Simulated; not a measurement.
# N2Sb8, a composed functional: a self-consistent calculation at fixed positions

Program: an electronic-structure code (development build), plane waves with its own PAW datasets. The cell is a known structure type with other elements put in, then strained and with its atoms displaced. It was generated, and needn't be a real material.

## Input

Lengths are in Å, energies in eV and positions fractional. Keys for the starting density, mixing and convergence are left out.

```yaml
crystal:
  lattice:
    - [0.000803, 6.561227, -0.026835]
    - [6.509493, 0.000803, 0.032894]
    - [3.230397, 3.301206, -4.890877]
  atoms:
    - { symbol: "N", position: [0.992749, 0.978245, 0.001493] }
    - { symbol: "N", position: [0.520228, 0.496434, 0.000794] }
    - { symbol: Sb, position: [0.746753, 0.261883, 0.494034] }
    - { symbol: Sb, position: [0.309485, 0.758052, 0.45248] }
    - { symbol: Sb, position: [0.66756, 0.171025, 0.997416] }
    - { symbol: Sb, position: [0.213884, 0.313176, 0.980695] }
    - { symbol: Sb, position: [0.31422, 0.794797, 0.020328] }
    - { symbol: Sb, position: [0.816914, 0.67939, 0.006836] }
    - { symbol: Sb, position: [0.233512, 0.209438, 0.497764] }
    - { symbol: Sb, position: [0.789285, 0.770214, 0.495886] }
kpoints:
  mp_grid: { grid: [4, 4, 4], shift: [0.5, 0.0, 0.0] }
magnetization:
  spin_polarized: false
scf:
  occupations: { method: fermi_dirac }
  lower_state_search: "off"
hamiltonian:
  pseudopotentials: { kind: paw }
  xc: { exchange: r2scan, correlation: pbesol }
basis:
  ecutwfc: 500
```

## Result

- Free energy: -52830.1302 eV per cell, -5283.0130 eV per atom (its zero depends on the PAW datasets)
- Energy extrapolated to zero smearing: -52830.0416 eV per cell
- Valence electrons: 130
- k-points at the start of the run: 32
- Spin: not polarised

Electrons near each atom are the smooth valence density's integral over a sphere (radii in Å: N 1.02, Sb 1.40). The spheres may overlap, only waves up to 11 Å⁻¹ are summed, and the values aren't ionic charges.

| Atom | Electrons |
|---|---|
| N 1 | 4.77 |
| N 2 | 4.81 |
| Sb 3 | 13.05 |
| Sb 4 | 13.16 |
| Sb 5 | 13.13 |
| Sb 6 | 13.00 |
| Sb 7 | 13.06 |
| Sb 8 | 13.10 |
| Sb 9 | 12.99 |
| Sb 10 | 12.99 |

Long-wave Fourier components of the smooth valence density, as its integral over the cell times exp(-iG·r), in electrons:

| h k l | d, Å | Re | Im |
|---|---|---|---|
| 1 0 1 | 5.471 | -5.28 | 0.36 |
| 0 1 0 | 5.445 | 3.58 | 1.60 |
| 1 0 0 | 5.429 | -3.57 | -0.09 |
| 0 1 1 | 5.395 | 1.74 | 0.53 |
| 0 0 1 | 4.894 | 8.87 | -4.87 |
| 1 1 1 | 4.622 | -2.28 | 4.49 |
| 1 -1 0 | 4.620 | 2.70 | -2.44 |
| 1 -1 1 | 3.381 | 1.42 | 3.28 |
| 1 1 0 | 3.362 | 1.07 | -0.59 |
| 1 1 2 | 3.358 | -0.35 | 1.93 |
| 1 -1 -1 | 3.338 | 1.42 | -5.40 |
| 2 0 1 | 3.280 | 18.5 | -4.63 |
| 0 2 1 | 3.255 | 17.1 | 1.28 |
| 1 0 2 | 2.931 | 2.27 | 1.03 |

This state isn't known to be the ground state.
